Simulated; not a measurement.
# Pt4Na2, PBE: a self-consistent calculation at fixed positions

Program: an electronic-structure code (development build), plane waves with its own PAW datasets. The cell matches entry 2020042 of the Crystallography Open Database, at 0.997 times its volume per atom.

## Input

Lengths are in Å, energies in eV and positions fractional. Keys for the starting density, mixing and convergence are left out.

```yaml
crystal:
  lattice:
    - [0.0, 3.737492, 3.737492]
    - [3.737492, 0.0, 3.737492]
    - [3.737492, 3.737492, 0.0]
  atoms:
    - { symbol: Pt, position: [0.5, 0.5, 0.5] }
    - { symbol: Pt, position: [0.0, 0.5, 0.5] }
    - { symbol: Pt, position: [0.5, 0.5, 0.0] }
    - { symbol: Pt, position: [0.5, 0.0, 0.5] }
    - { symbol: Na, position: [0.125, 0.125, 0.125] }
    - { symbol: Na, position: [0.875, 0.875, 0.875] }
kpoints:
  mp_grid: { grid: [4, 4, 4], shift: [0.0, 0.0, 0.0] }
magnetization:
  spin_polarized: false
scf:
  occupations: { method: methfessel_paxton, width: 0.2273 }
  lower_state_search: "off"
hamiltonian:
  pseudopotentials: { kind: paw }
  xc: pbe
basis:
  ecutwfc: 420
```

## Result

- Free energy: -53066.6833 eV per cell, -8844.4472 eV per atom (its zero depends on the PAW datasets)
- Energy extrapolated to zero smearing: -53066.6834 eV per cell
- Valence electrons: 90
- k-points at the start of the run: 8
- Spin: not polarised

Electrons near each atom are the smooth valence density's integral over a sphere (radii in Å: Pt 1.40, Na 1.40). The spheres may overlap, only waves up to 11 Å⁻¹ are summed, and the values aren't ionic charges.

| Atom | Electrons |
|---|---|
| Pt 1 | 17.11 |
| Pt 2 | 17.11 |
| Pt 3 | 17.11 |
| Pt 4 | 17.11 |
| Na 5 | 8.40 |
| Na 6 | 8.40 |

Long-wave Fourier components of the smooth valence density, as its integral over the cell times exp(-iG·r), in electrons:

| h k l | d, Å | Re | Im |
|---|---|---|---|
| 0 1 0 | 4.316 | -17.1 | 0.00 |
| 1 0 0 | 4.316 | -17.1 | 0.00 |
| 1 1 1 | 4.316 | 17.1 | 0.00 |
| 0 0 1 | 4.316 | -17.1 | 0.00 |
| 0 1 -1 | 2.643 | 12.4 | 0.00 |
| 1 0 -1 | 2.643 | 12.4 | 0.00 |
| 1 2 1 | 2.643 | -12.4 | 0.00 |
| 1 -1 0 | 2.643 | 12.4 | 0.00 |
| 2 1 1 | 2.643 | -12.4 | 0.00 |
| 1 1 2 | 2.643 | -12.4 | 0.00 |
| 0 1 2 | 2.254 | -23.7 | 0.00 |
| 0 2 1 | 2.254 | -23.7 | 0.00 |
| 1 0 2 | 2.254 | -23.7 | 0.00 |
| 1 2 0 | 2.254 | -23.7 | 0.00 |

This state isn't known to be the ground state.
